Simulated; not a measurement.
# Hf2Si4, a composed functional: a self-consistent calculation at fixed positions

Program: an electronic-structure code (development build), plane waves with its own PAW datasets. The cell is a known structure type with other elements put in, then strained and with its atoms displaced. It was generated, and needn't be a real material.

## Input

Lengths are in Å, energies in eV and positions fractional. Keys for the starting density, mixing and convergence are left out.

```yaml
crystal:
  lattice:
    - [3.78766, 0.027696, -0.003734]
    - [1.839374, -7.200712, 0.104151]
    - [0.003699, 0.053416, -3.65078]
  atoms:
    - { symbol: Hf, position: [0.110733, 0.799901, 0.744564] }
    - { symbol: Hf, position: [0.892818, 0.189599, 0.304557] }
    - { symbol: Si, position: [0.815234, 0.469905, 0.783613] }
    - { symbol: Si, position: [0.290686, 0.477407, 0.235142] }
    - { symbol: Si, position: [0.380565, 0.147022, 0.721851] }
    - { symbol: Si, position: [0.576043, 0.84596, 0.269096] }
kpoints:
  mp_grid: { grid: [5, 3, 5], shift: [0.0, 0.5, 0.0] }
magnetization:
  spin_polarized: false
scf:
  occupations: { method: fermi_dirac }
  lower_state_search: "off"
hamiltonian:
  pseudopotentials: { kind: paw }
  xc: { exchange: { rpbe: 0.66, pbe: 0.34 }, correlation: lyp }
basis:
  ecutwfc: 420
```

## Result

- Free energy: -33990.4445 eV per cell, -5665.0741 eV per atom (its zero depends on the PAW datasets)
- Energy extrapolated to zero smearing: -33990.4182 eV per cell
- Valence electrons: 68
- k-points at the start of the run: 38
- Spin: not polarised

Electrons near each atom are the smooth valence density's integral over a sphere (radii in Å: Hf 1.40, Si 1.40). The spheres may overlap, only waves up to 11 Å⁻¹ are summed, and the values aren't ionic charges.

| Atom | Electrons |
|---|---|
| Hf 1 | 24.12 |
| Hf 2 | 24.35 |
| Si 3 | 3.50 |
| Si 4 | 3.45 |
| Si 5 | 3.68 |
| Si 6 | 3.56 |

Long-wave Fourier components of the smooth valence density, as its integral over the cell times exp(-iG·r), in electrons:

| h k l | d, Å | Re | Im |
|---|---|---|---|
| 0 1 0 | 7.212 | 13.7 | -0.46 |
| 1 0 0 | 3.677 | 27.8 | -0.77 |
| 1 1 0 | 3.650 | 30.1 | 0.18 |
| 0 0 1 | 3.650 | -7.34 | 1.04 |
| 0 2 0 | 3.606 | -27.8 | -0.91 |
| 0 1 -1 | 3.296 | 28.2 | 5.86 |
| 0 1 1 | 3.219 | -34.2 | 4.48 |
| 1 -1 0 | 2.997 | -11.8 | 0.61 |
| 1 2 0 | 2.954 | -7.20 | -0.55 |
| 0 2 -1 | 2.603 | 22.6 | 5.37 |
| 1 0 1 | 2.602 | 14.4 | -1.80 |
| 1 1 -1 | 2.588 | 9.82 | 2.18 |
| 1 0 -1 | 2.578 | -22.9 | -3.79 |
| 1 1 1 | 2.573 | -19.4 | 2.39 |

This state isn't known to be the ground state.
